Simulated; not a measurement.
# RuSrH6, PBE: a self-consistent calculation at fixed positions

Program: an electronic-structure code (development build), plane waves with its own PAW datasets. The cell is a crystal's, with a point defect. It was generated, and needn't be a real material.

## Input

Lengths are in Å, energies in eV and positions fractional. Keys for the starting density, mixing and convergence are left out.

```yaml
crystal:
  lattice:
    - [-0.002295, 3.866126, 3.825621]
    - [3.900276, 0.017781, 3.805545]
    - [3.882872, 3.828646, 0.035185]
  atoms:
    - { symbol: Ru, position: [0.993401, 0.004661, 0.979689] }
    - { symbol: Sr, position: [0.209432, 0.234037, 0.255044] }
    - { symbol: H, position: [0.753907, 0.243325, 0.229731] }
    - { symbol: H, position: [0.26054, 0.766627, 0.223406] }
    - { symbol: H, position: [0.208142, 0.830106, 0.779621] }
    - { symbol: H, position: [0.782083, 0.21257, 0.778894] }
    - { symbol: H, position: [0.205651, 0.215822, 0.792658] }
    - { symbol: H, position: [0.805734, 0.761154, 0.283704] }
kpoints:
  mp_grid: { grid: [4, 4, 4], shift: [0.0, 0.5, 0.0] }
magnetization:
  spin_polarized: false
scf:
  occupations: { method: fermi_dirac }
  lower_state_search: "off"
hamiltonian:
  pseudopotentials: { kind: paw }
  xc: pbe
basis:
  ecutwfc: 420
```

## Result

- Free energy: -9516.4037 eV per cell, -1189.5505 eV per atom (its zero depends on the PAW datasets)
- Energy extrapolated to zero smearing: -9516.2933 eV per cell
- Valence electrons: 32
- k-points at the start of the run: 32
- Spin: not polarised

Electrons near each atom are the smooth valence density's integral over a sphere (radii in Å: Ru 1.40, Sr 1.40, H 0.66). The spheres may overlap, only waves up to 11 Å⁻¹ are summed, and the values aren't ionic charges.

| Atom | Electrons |
|---|---|
| Ru 1 | 15.59 |
| Sr 2 | 7.98 |
| H 3 | 0.61 |
| H 4 | 0.59 |
| H 5 | 0.82 |
| H 6 | 0.74 |
| H 7 | 0.69 |
| H 8 | 0.64 |

Long-wave Fourier components of the smooth valence density, as its integral over the cell times exp(-iG·r), in electrons:

| h k l | d, Å | Re | Im |
|---|---|---|---|
| 1 0 0 | 4.460 | 15.1 | -5.87 |
| 1 1 1 | 4.457 | 11.7 | 7.58 |
| 0 1 0 | 4.428 | 14.1 | -6.95 |
| 0 0 1 | 4.402 | 12.7 | -4.97 |
| 0 1 1 | 3.893 | 7.29 | 0.93 |
| 1 0 1 | 3.838 | 7.07 | 0.51 |
| 1 1 0 | 3.798 | 7.86 | -2.35 |
| 1 -1 0 | 2.740 | 11.6 | 0.92 |
| 1 1 2 | 2.726 | 11.0 | 3.28 |
| 1 2 1 | 2.724 | 11.7 | 3.22 |
| 2 1 1 | 2.719 | 11.2 | 4.31 |
| 1 0 -1 | 2.713 | 11.4 | -0.23 |
| 0 1 -1 | 2.680 | 11.3 | -1.63 |
| 1 -1 -1 | 2.343 | 6.23 | 2.61 |

This state isn't known to be the ground state.
